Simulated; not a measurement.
# SrF6Cr, r2SCAN +U: a self-consistent calculation at fixed positions

Program: an electronic-structure code (development build), plane waves with its own PAW datasets. The cell matches entry 1525279 of the Crystallography Open Database, at 0.967 times its volume per atom.

## Input

Lengths are in Å, energies in eV and positions fractional. Keys for the starting density, mixing and convergence are left out.

```yaml
crystal:
  lattice:
    - [3.51522976, 2.02951734, 2.26239574]
    - [-3.51522976, 2.02951734, 2.26239574]
    - [0.0, -4.05903467, 2.26239574]
  atoms:
    - { symbol: Sr, position: [0.5, 0.5, 0.5] }
    - { symbol: F, position: [0.263, 0.888, 0.263] }
    - { symbol: F, position: [0.263, 0.263, 0.888] }
    - { symbol: F, position: [0.888, 0.263, 0.263] }
    - { symbol: F, position: [0.737, 0.112, 0.737] }
    - { symbol: F, position: [0.112, 0.737, 0.737] }
    - { symbol: F, position: [0.737, 0.737, 0.112] }
    - { symbol: Cr, position: [0.0, 0.0, 0.0] }
kpoints:
  mp_grid: { grid: [4, 4, 4], shift: [0.0, 0.0, 0.0] }
magnetization:
  spin_polarized: true
scf:
  occupations: { method: fermi_dirac, width: 0.0177 }
hamiltonian:
  pseudopotentials: { kind: paw }
  xc: r2scan
  hubbard:
    projectors: all-electron-ortho-atomic
    sites: [{ species: Cr, l: d, u_eff: 1.01 }]
basis:
  ecutwfc: 500
```

## Result

- Free energy: -11804.4328 eV per cell, -1475.5541 eV per atom (its zero depends on the PAW datasets)
- Energy extrapolated to zero smearing: -11804.4328 eV per cell
- Valence electrons: 66
- k-points at the start of the run: 36 (the crystal's symmetry wasn't imposed)
- Spin: collinear
- Total spin moment of the cell: about 2.0 μB

Electrons near each atom are the smooth valence density's integral over a sphere (radii in Å: Sr 1.40, F 0.96, Cr 1.40). The spheres may overlap, only waves up to 11 Å⁻¹ are summed, and the values aren't ionic charges. The spin moments are the program's own, from other spheres that don't overlap.

| Atom | Electrons | Spin moment, μB |
|---|---|---|
| Sr 1 | 7.93 | 0.00 |
| F 2 | 6.78 | 0.00 |
| F 3 | 6.78 | 0.00 |
| F 4 | 6.79 | 0.03 |
| F 5 | 6.78 | 0.00 |
| F 6 | 6.79 | 0.03 |
| F 7 | 6.78 | 0.00 |
| Cr 8 | 15.86 | 1.58 |

Eigenvalues of the Hubbard occupation matrices (spin up; spin down):

- Cr 8 3d: 0.28 0.33 0.34 0.96 0.97; 0.15 0.16 0.20 0.29 0.29

Long-wave Fourier components of the smooth valence density, as its integral over the cell times exp(-iG·r), in electrons:

| h k l | d, Å | Re | Im |
|---|---|---|---|
| 0 1 0 | 4.532 | 12.1 | 0.00 |
| 1 0 0 | 4.532 | 12.1 | 0.00 |
| 0 0 1 | 4.532 | 12.1 | 0.00 |
| 1 -1 0 | 3.515 | 10.4 | 0.00 |
| 0 1 -1 | 3.515 | 10.4 | 0.00 |
| 1 0 -1 | 3.515 | 10.4 | 0.00 |
| 0 1 1 | 2.964 | 15.5 | 0.00 |
| 1 0 1 | 2.964 | 15.5 | 0.00 |
| 1 1 0 | 2.964 | 15.5 | 0.00 |
| 1 -1 1 | 2.778 | 13.7 | 0.00 |
| 1 -1 -1 | 2.778 | 13.6 | 0.00 |
| 1 1 -1 | 2.778 | 13.7 | 0.00 |
| 0 2 0 | 2.266 | -5.97 | 0.00 |
| 2 0 0 | 2.266 | -5.88 | 0.00 |

This state isn't known to be the ground state.
